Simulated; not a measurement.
# Ru3S, a composed functional: a self-consistent calculation at fixed positions

Program: an electronic-structure code (development build), plane waves with its own PAW datasets. The cell is a known structure type with other elements put in, at an estimated volume. It was generated, and needn't be a real material.

## Input

Lengths are in Å, energies in eV and positions fractional. Keys for the starting density, mixing and convergence are left out.

```yaml
crystal:
  lattice:
    - [3.96376097, 0.0, 0.0]
    - [0.0, 3.96376097, 0.0]
    - [0.0, 0.0, 3.96376097]
  atoms:
    - { symbol: Ru, position: [0.0, 0.5, 0.5] }
    - { symbol: Ru, position: [0.5, 0.0, 0.5] }
    - { symbol: Ru, position: [0.5, 0.5, 0.0] }
    - { symbol: S, position: [0.0, 0.0, 0.0] }
kpoints:
  mp_grid: { grid: [5, 5, 5], shift: [0.0, 0.0, 0.0] }
magnetization:
  spin_polarized: false
scf:
  occupations: { method: tetrahedron }
  lower_state_search: "off"
hamiltonian:
  pseudopotentials: { kind: paw }
  xc: { exchange: { pbe: 0.83, b88: 0.17 }, correlation: pbesol }
basis:
  ecutwfc: 420
```

## Result

- Free energy: -18571.4869 eV per cell, -4642.8717 eV per atom (its zero depends on the PAW datasets)
- Valence electrons: 54
- k-points at the start of the run: 10
- Spin: not polarised

Electrons near each atom are the smooth valence density's integral over a sphere (radii in Å: Ru 1.40, S 1.32). The spheres may overlap, only waves up to 11 Å⁻¹ are summed, and the values aren't ionic charges.

| Atom | Electrons |
|---|---|
| Ru 1 | 15.01 |
| Ru 2 | 15.01 |
| Ru 3 | 15.01 |
| S 4 | 5.19 |

Long-wave Fourier components of the smooth valence density, as its integral over the cell times exp(-iG·r), in electrons:

| h k l | d, Å | Re | Im |
|---|---|---|---|
| 0 0 1 | 3.964 | -8.19 | 0.00 |
| 0 1 0 | 3.964 | -8.19 | 0.00 |
| 1 0 0 | 3.964 | -8.19 | 0.00 |
| 0 1 1 | 2.803 | -6.80 | 0.00 |
| 0 1 -1 | 2.803 | -6.80 | 0.00 |
| 1 0 1 | 2.803 | -6.80 | 0.00 |
| 1 0 -1 | 2.803 | -6.80 | 0.00 |
| 1 1 0 | 2.803 | -6.80 | 0.00 |
| 1 -1 0 | 2.803 | -6.80 | 0.00 |
| 1 1 1 | 2.288 | 22.6 | 0.00 |
| 1 1 -1 | 2.288 | 22.6 | 0.00 |
| 1 -1 1 | 2.288 | 22.6 | 0.00 |
| 1 -1 -1 | 2.288 | 22.6 | 0.00 |
| 0 0 2 | 1.982 | 17.8 | 0.00 |

This state isn't known to be the ground state.
